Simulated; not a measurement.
# AuN2Si4Al6, a composed functional: a self-consistent calculation at fixed positions

Program: an electronic-structure code (development build), plane waves with its own PAW datasets. The cell is a known structure type with other elements put in, at an estimated volume. It was generated, and needn't be a real material.

## Input

Lengths are in Å, energies in eV and positions fractional. Keys for the starting density, mixing and convergence are left out.

```yaml
crystal:
  lattice:
    - [3.924016, 0.0, 0.0]
    - [-1.962008, 3.398298, 0.0]
    - [-1.962008, 1.132766, 15.850894]
  atoms:
    - { symbol: Au, position: [0.0, 0.0, 0.0] }
    - { symbol: "N", position: [0.43407, 0.56593, 0.30231] }
    - { symbol: "N", position: [0.56593, 0.43407, 0.69769] }
    - { symbol: Si, position: [0.13538, 0.86462, 0.40614] }
    - { symbol: Si, position: [0.86462, 0.13538, 0.59386] }
    - { symbol: Si, position: [0.73343, 0.26657, 0.20019] }
    - { symbol: Si, position: [0.26657, 0.73343, 0.79981] }
    - { symbol: Al, position: [0.81469, 0.18531, 0.44397] }
    - { symbol: Al, position: [0.18531, 0.81469, 0.55603] }
    - { symbol: Al, position: [0.68268, 0.31732, 0.04794] }
    - { symbol: Al, position: [0.31732, 0.68268, 0.95206] }
    - { symbol: Al, position: [0.05126, 0.94874, 0.15378] }
    - { symbol: Al, position: [0.94874, 0.05126, 0.84622] }
kpoints:
  mp_grid: { grid: [5, 5, 2], shift: [0.5, 0.5, 0.5] }
magnetization:
  spin_polarized: false
scf:
  occupations: { method: fermi_dirac }
  lower_state_search: "off"
hamiltonian:
  pseudopotentials: { kind: paw }
  xc: { exchange: r2scan, correlation: pbesol }
basis:
  ecutwfc: 500
```

## Result

- Free energy: -19755.7891 eV per cell, -1519.6761 eV per atom (its zero depends on the PAW datasets)
- Energy extrapolated to zero smearing: -19755.7039 eV per cell
- Valence electrons: 63
- k-points at the start of the run: 15
- Spin: not polarised

Electrons near each atom are the smooth valence density's integral over a sphere (radii in Å: Au 1.40, N 1.02, Si 1.40, Al 1.40). The spheres may overlap, only waves up to 11 Å⁻¹ are summed, and the values aren't ionic charges.

| Atom | Electrons |
|---|---|
| Au 1 | 18.76 |
| N 2 | 4.25 |
| N 3 | 4.25 |
| Si 4 | 3.50 |
| Si 5 | 3.50 |
| Si 6 | 3.43 |
| Si 7 | 3.43 |
| Al 8 | 2.50 |
| Al 9 | 2.50 |
| Al 10 | 2.85 |
| Al 11 | 2.85 |
| Al 12 | 2.53 |
| Al 13 | 2.53 |

Long-wave Fourier components of the smooth valence density, as its integral over the cell times exp(-iG·r), in electrons:

| h k l | d, Å | Re | Im |
|---|---|---|---|
| 0 0 1 | 15.851 | 14.7 | 0.00 |
| 0 0 2 | 7.925 | 13.0 | 0.00 |
| 0 0 3 | 5.284 | 17.1 | 0.00 |
| 0 0 4 | 3.963 | 14.1 | 0.00 |
| 0 1 0 | 3.390 | 9.32 | 0.00 |
| 1 0 0 | 3.390 | 9.32 | 0.00 |
| 1 -1 -1 | 3.390 | 9.32 | 0.00 |
| 0 1 1 | 3.364 | 13.7 | 0.00 |
| 1 0 -1 | 3.364 | 13.7 | 0.00 |
| 1 -1 0 | 3.364 | 13.7 | 0.00 |
| 0 1 -1 | 3.267 | 11.9 | 0.00 |
| 1 0 1 | 3.267 | 11.9 | 0.00 |
| 1 -1 -2 | 3.267 | 11.9 | 0.00 |
| 0 1 2 | 3.200 | 13.3 | 0.00 |

This state isn't known to be the ground state.
